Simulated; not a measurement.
# LiS3Sn2, BLYP: a self-consistent calculation at fixed positions

Program: an electronic-structure code (development build), plane waves with its own PAW datasets. The system is an isolated atom, molecule or cluster in a periodic box.

## Input

Lengths are in Å, energies in eV and positions fractional. Keys for the starting density, mixing and convergence are left out.

```yaml
crystal:
  lattice:
    - [14.993306, 0.0, 0.0]
    - [0.0, 14.993306, 0.0]
    - [0.0, 0.0, 14.993306]
  atoms:
    - { symbol: Li, position: [0.5, 0.5, 0.5] }
    - { symbol: S, position: [0.627358416, 0.435335142, 0.447552693] }
    - { symbol: S, position: [0.377341895, 0.422712267, 0.456484233] }
    - { symbol: Sn, position: [0.377341895, 0.279984433, 0.501619096] }
    - { symbol: Sn, position: [0.627358416, 0.428839748, 0.297702662] }
    - { symbol: S, position: [0.506990462, 0.501927156, 0.245756989] }
kpoints:
  mp_grid: { grid: [1, 1, 1], shift: [0.0, 0.0, 0.0] }
magnetization:
  spin_polarized: false
scf:
  occupations: { method: fermi_dirac, width: 0.0963 }
  lower_state_search: "off"
hamiltonian:
  pseudopotentials: { kind: paw }
  xc: blyp
total_charge: 1
basis:
  ecutwfc: 420
```

## Result

- Free energy: -15000.9397 eV per cell, -2500.1566 eV per atom (its zero depends on the PAW datasets)
- Energy extrapolated to zero smearing: -15000.8446 eV per cell
- Valence electrons: 48
- k-points at the start of the run: 1
- Spin: not polarised

Electrons near each atom are the smooth valence density's integral over a sphere (radii in Å: Li 1.40, S 1.32, Sn 1.40). The spheres may overlap, only waves up to 11 Å⁻¹ are summed, and the values aren't ionic charges.

| Atom | Electrons |
|---|---|
| Li 1 | 2.68 |
| S 2 | 5.27 |
| S 3 | 5.30 |
| Sn 4 | 12.13 |
| Sn 5 | 12.33 |
| S 6 | 5.10 |

Long-wave Fourier components of the smooth valence density, as its integral over the cell times exp(-iG·r), in electrons:

| h k l | d, Å | Re | Im |
|---|---|---|---|
| 0 0 1 | 14.993 | -30.9 | -21.9 |
| 0 1 0 | 14.993 | -33.5 | -23.7 |
| 1 0 0 | 14.993 | -35.5 | 0.66 |
| 0 1 1 | 10.602 | 11.6 | 38.9 |
| 0 1 -1 | 10.602 | 24.7 | -0.80 |
| 1 0 1 | 10.602 | 31.4 | 22.8 |
| 1 0 -1 | 10.602 | 12.6 | -10.5 |
| 1 1 0 | 10.602 | 20.3 | 9.35 |
| 1 -1 0 | 10.602 | 30.4 | -23.6 |
| 1 1 1 | 8.656 | -9.24 | -31.3 |
| 1 1 -1 | 8.656 | -1.67 | 6.59 |
| 1 -1 1 | 8.656 | -33.5 | 2.79 |
| 1 -1 -1 | 8.656 | -8.03 | 25.6 |
| 0 0 2 | 7.497 | 8.25 | 12.6 |

This state isn't known to be the ground state.
